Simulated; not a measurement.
# Ni2, PBE: a self-consistent calculation at fixed positions

Program: an electronic-structure code (development build), plane waves with its own PAW datasets. The system is an isolated atom, molecule or cluster in a periodic box.

## Input

Lengths are in Å, energies in eV and positions fractional. Keys for the starting density, mixing and convergence are left out.

```yaml
crystal:
  lattice:
    - [11.119449, 0.0, 0.0]
    - [0.0, 7.786846, 0.0]
    - [0.0, 0.0, 10.524721]
  atoms:
    - { symbol: Ni, position: [0.16889, 0.976768, 0.912179] }
    - { symbol: Ni, position: [0.293706, 0.043588, 0.20846] }
kpoints:
  mp_grid: { grid: [1, 1, 1], shift: [0.0, 0.0, 0.0] }
magnetization:
  spin_polarized: false
scf:
  occupations: { method: fermi_dirac }
  lower_state_search: "off"
hamiltonian:
  pseudopotentials: { kind: paw }
  xc: pbe
basis:
  ecutwfc: 420
```

## Result

- Free energy: -11670.4282 eV per cell, -5835.2141 eV per atom (its zero depends on the PAW datasets)
- Energy extrapolated to zero smearing: -11670.1057 eV per cell
- Valence electrons: 36
- k-points at the start of the run: 1
- Spin: not polarised

Electrons near each atom are the smooth valence density's integral over a sphere (radii in Å: Ni 1.38). The spheres may overlap, only waves up to 11 Å⁻¹ are summed, and the values aren't ionic charges.

| Atom | Electrons |
|---|---|
| Ni 1 | 16.80 |
| Ni 2 | 16.80 |

Long-wave Fourier components of the smooth valence density, as its integral over the cell times exp(-iG·r), in electrons:

| h k l | d, Å | Re | Im |
|---|---|---|---|
| 1 0 0 | 11.119 | 3.80 | -32.2 |
| 0 0 1 | 10.525 | 19.5 | -7.78 |
| 0 1 0 | 7.787 | 33.3 | -2.13 |
| 1 0 1 | 7.644 | -2.22 | -8.31 |
| 1 0 -1 | 7.644 | 14.0 | -25.8 |
| 1 1 0 | 6.378 | 1.48 | -27.5 |
| 1 -1 0 | 6.378 | 5.92 | -32.3 |
| 0 1 1 | 6.260 | 12.7 | -6.02 |
| 0 1 -1 | 6.260 | 23.8 | 7.76 |
| 2 0 0 | 5.560 | -22.6 | -5.40 |
| 1 1 1 | 5.455 | -0.46 | -1.37 |
| 1 1 -1 | 5.455 | 12.9 | -28.0 |
| 1 -1 1 | 5.455 | -2.85 | -14.2 |
| 1 -1 -1 | 5.455 | 12.7 | -20.3 |

This state isn't known to be the ground state.
